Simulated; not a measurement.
# TiB2, PBE: a self-consistent calculation at fixed positions

Program: an electronic-structure code (development build), plane waves with its own PAW datasets. The cell matches entry 2002799 of the Crystallography Open Database, at 1.015 times its volume per atom.

## Input

Lengths are in Å, energies in eV and positions fractional. Keys for the starting density, mixing and convergence are left out.

```yaml
crystal:
  lattice:
    - [1.521963, 2.636112, 0.0]
    - [-1.521963, 2.636112, 0.0]
    - [0.0, 0.0, 3.244094]
  atoms:
    - { symbol: Ti, position: [0.0, 0.0, 0.0] }
    - { symbol: B, position: [0.3333, 0.3334, 0.5] }
    - { symbol: B, position: [0.6666, 0.6667, 0.5] }
kpoints:
  mp_grid: { grid: [7, 7, 6], shift: [0.0, 0.0, 0.0] }
magnetization:
  spin_polarized: false
scf:
  occupations: { method: fermi_dirac, width: 0.0451 }
  lower_state_search: "off"
hamiltonian:
  pseudopotentials: { kind: paw }
  xc: pbe
basis:
  ecutwfc: 420
```

## Result

- Free energy: -2814.6864 eV per cell, -938.2288 eV per atom (its zero depends on the PAW datasets)
- Energy extrapolated to zero smearing: -2814.6855 eV per cell
- Valence electrons: 18
- k-points at the start of the run: 64
- Spin: not polarised

Electrons near each atom are the smooth valence density's integral over a sphere (radii in Å: Ti 1.40, B 1.15). The spheres may overlap, only waves up to 11 Å⁻¹ are summed, and the values aren't ionic charges.

| Atom | Electrons |
|---|---|
| Ti 1 | 11.39 |
| B 2 | 3.40 |
| B 3 | 3.40 |

Long-wave Fourier components of the smooth valence density, as its integral over the cell times exp(-iG·r), in electrons:

| h k l | d, Å | Re | Im |
|---|---|---|---|
| 0 0 1 | 3.244 | 4.63 | 0.00 |
| 0 1 0 | 2.636 | 5.35 | 0.00 |
| 1 0 0 | 2.636 | 5.35 | 0.00 |
| 1 1 0 | 2.636 | 5.35 | 0.00 |
| 0 1 1 | 2.046 | 5.51 | 0.00 |
| 0 1 -1 | 2.046 | 5.51 | 0.00 |
| 1 0 1 | 2.046 | 5.51 | 0.00 |
| 1 0 -1 | 2.046 | 5.51 | 0.00 |
| 1 1 1 | 2.046 | 5.51 | 0.00 |
| 1 1 -1 | 2.046 | 5.51 | 0.00 |
| 0 0 2 | 1.622 | 3.85 | 0.00 |
| 1 -1 0 | 1.522 | 3.17 | 0.00 |
| 1 2 0 | 1.522 | 3.17 | 0.00 |
| 2 1 0 | 1.522 | 3.17 | 0.00 |

This state isn't known to be the ground state.
